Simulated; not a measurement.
# ErClO4Bi2, a composed functional +U: a self-consistent calculation at fixed positions

Program: an electronic-structure code (development build), plane waves with its own PAW datasets. The cell is a known structure type with other elements put in, at an estimated volume. It was generated, and needn't be a real material.

## Input

Lengths are in Å, energies in eV and positions fractional. Keys for the starting density, mixing and convergence are left out.

```yaml
crystal:
  lattice:
    - [3.83622107, 0.0, 0.0]
    - [0.0, 3.83622107, 0.0]
    - [0.0, 0.0, 8.85481122]
  atoms:
    - { symbol: Er, position: [0.0, 0.0, 0.0] }
    - { symbol: Cl, position: [0.0, 0.0, 0.5] }
    - { symbol: O, position: [0.5, 0.0, 0.847] }
    - { symbol: O, position: [0.0, 0.5, 0.847] }
    - { symbol: O, position: [0.5, 0.0, 0.153] }
    - { symbol: O, position: [0.0, 0.5, 0.153] }
    - { symbol: Bi, position: [0.5, 0.5, 0.7191] }
    - { symbol: Bi, position: [0.5, 0.5, 0.2809] }
kpoints:
  mp_grid: { grid: [5, 5, 2], shift: [0.0, 0.0, 0.0] }
magnetization:
  spin_polarized: false
scf:
  occupations: { method: fermi_dirac }
hamiltonian:
  pseudopotentials: { kind: paw }
  xc: { exchange: r2scan, correlation: pbe }
  hubbard:
    projectors: all-electron-ortho-atomic
    sites:
      - { species: Er, l: f, u_eff: 6.94 }
      - { species: O, l: p, u_eff: 3.03 }
basis:
  ecutwfc: 500
```

## Result

- Free energy: -40271.0499 eV per cell, -5033.8812 eV per atom (its zero depends on the PAW datasets)
- Energy extrapolated to zero smearing: -40270.9868 eV per cell
- Valence electrons: 83
- k-points at the start of the run: 26 (the crystal's symmetry wasn't imposed)
- Spin: not polarised

Electrons near each atom are the smooth valence density's integral over a sphere (radii in Å: Er 1.40, Cl 1.28, O 0.95, Bi 1.40). The spheres may overlap, only waves up to 11 Å⁻¹ are summed, and the values aren't ionic charges.

| Atom | Electrons |
|---|---|
| Er 1 | 19.89 |
| Cl 2 | 6.24 |
| O 3 | 5.80 |
| O 4 | 5.80 |
| O 5 | 5.80 |
| O 6 | 5.80 |
| Bi 7 | 12.66 |
| Bi 8 | 12.66 |

Eigenvalues of the Hubbard occupation matrices (for one spin):

- Er 1 4f: 0.01 0.57 1.00 1.00 1.00 1.00 1.00
- O 3 2p: 0.79 0.85 0.89
- O 4 2p: 0.79 0.85 0.90
- O 5 2p: 0.79 0.85 0.89
- O 6 2p: 0.79 0.85 0.90

Long-wave Fourier components of the smooth valence density, as its integral over the cell times exp(-iG·r), in electrons:

| h k l | d, Å | Re | Im |
|---|---|---|---|
| 0 0 1 | 8.855 | 22.3 | 0.00 |
| 0 0 2 | 4.427 | -4.37 | 0.00 |
| 0 1 0 | 3.836 | 1.91 | 0.00 |
| 1 0 0 | 3.836 | 1.91 | 0.00 |
| 0 1 1 | 3.520 | 15.2 | 0.00 |
| 0 1 -1 | 3.520 | 15.2 | 0.00 |
| 1 0 1 | 3.520 | 15.2 | 0.00 |
| 1 0 -1 | 3.520 | 15.2 | 0.00 |
| 0 0 3 | 2.952 | 1.80 | 0.00 |
| 0 1 2 | 2.899 | 31.4 | 0.00 |
| 0 1 -2 | 2.899 | 31.4 | 0.00 |
| 1 0 2 | 2.899 | 31.4 | 0.00 |
| 1 0 -2 | 2.899 | 31.4 | 0.00 |
| 1 1 0 | 2.713 | 13.4 | 0.00 |

This state isn't known to be the ground state.
